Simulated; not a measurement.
# CrF6K2Na, PBE: a self-consistent calculation at fixed positions

Program: an electronic-structure code (development build), plane waves with its own PAW datasets. The cell is a slab in vacuum. It was generated, and needn't be a real material.

## Input

Lengths are in Å, energies in eV and positions fractional. Keys for the starting density, mixing and convergence are left out.

```yaml
crystal:
  lattice:
    - [5.780508, 0.0, 0.0]
    - [2.91283, -5.148862, 0.0]
    - [0.0, 0.0, 20.49652529]
  atoms:
    - { symbol: Cr, position: [0.292981, 0.283874, 0.58529556], spin: 3.0 }
    - { symbol: F, position: [0.838782, 0.263051, 0.41470444] }
    - { symbol: F, position: [0.433518, 0.471359, 0.5451248] }
    - { symbol: F, position: [0.42663, 0.995518, 0.53317179] }
    - { symbol: F, position: [0.815178, 0.824438, 0.42647708] }
    - { symbol: F, position: [0.285621, 0.801037, 0.42191214] }
    - { symbol: F, position: [0.973634, 0.434121, 0.54589112] }
    - { symbol: K, position: [0.316573, 0.29633, 0.42639579] }
    - { symbol: K, position: [0.986486, 0.936814, 0.54285461] }
    - { symbol: Na, position: [0.625723, 0.657415, 0.48318442] }
kpoints:
  mp_grid: { grid: [4, 4, 1], shift: [0.5, 0.0, 0.0] }
magnetization:
  spin_polarized: true
scf:
  occupations: { method: cold, width: 0.014 }
hamiltonian:
  pseudopotentials: { kind: paw }
  xc: pbe
efield:
  axis: 3
  dipole_correction: true
basis:
  ecutwfc: 420
```

## Result

- Free energy: -12791.9620 eV per cell, -1279.1962 eV per atom (its zero depends on the PAW datasets)
- Energy extrapolated to zero smearing: -12791.9620 eV per cell
- Valence electrons: 83
- k-points at the start of the run: 8
- Spin: collinear
- Total spin moment of the cell: about 3.0 μB

Electrons near each atom are the smooth valence density's integral over a sphere (radii in Å: Cr 1.40, F 0.96, K 1.40, Na 1.40). The spheres may overlap, only waves up to 11 Å⁻¹ are summed, and the values aren't ionic charges. The spin moments are the program's own, from other spheres that don't overlap.

| Atom | Electrons | Spin moment, μB |
|---|---|---|
| Cr 1 | 14.03 | 2.60 |
| F 2 | 6.51 | -0.40 |
| F 3 | 6.72 | 0.05 |
| F 4 | 6.74 | 0.04 |
| F 5 | 6.56 | -0.28 |
| F 6 | 6.54 | -0.34 |
| F 7 | 6.73 | 0.03 |
| K 8 | 7.81 | 0.00 |
| K 9 | 7.82 | 0.01 |
| Na 10 | 8.71 | 0.00 |

Long-wave Fourier components of the smooth valence density, as its integral over the cell times exp(-iG·r), in electrons:

| h k l | d, Å | Re | Im |
|---|---|---|---|
| 0 0 1 | 20.497 | -75.8 | -0.30 |
| 0 0 2 | 10.248 | 56.3 | -0.10 |
| 0 0 3 | 6.832 | -30.1 | 1.77 |
| 0 1 0 | 5.149 | -3.73 | -6.92 |
| 0 0 4 | 5.124 | 4.11 | -4.87 |
| 1 1 0 | 5.050 | -10.2 | 0.20 |
| 1 0 0 | 5.031 | -5.22 | -10.8 |
| 0 1 1 | 4.994 | 9.63 | 2.52 |
| 0 1 -1 | 4.994 | -2.64 | 7.42 |
| 1 1 1 | 4.903 | 6.09 | -5.24 |
| 1 1 -1 | 4.903 | 12.2 | 6.48 |
| 1 0 1 | 4.886 | 12.1 | 7.74 |
| 1 0 -1 | 4.886 | -1.75 | 10.3 |
| 0 1 2 | 4.601 | -13.6 | 4.29 |

This state isn't known to be the ground state.
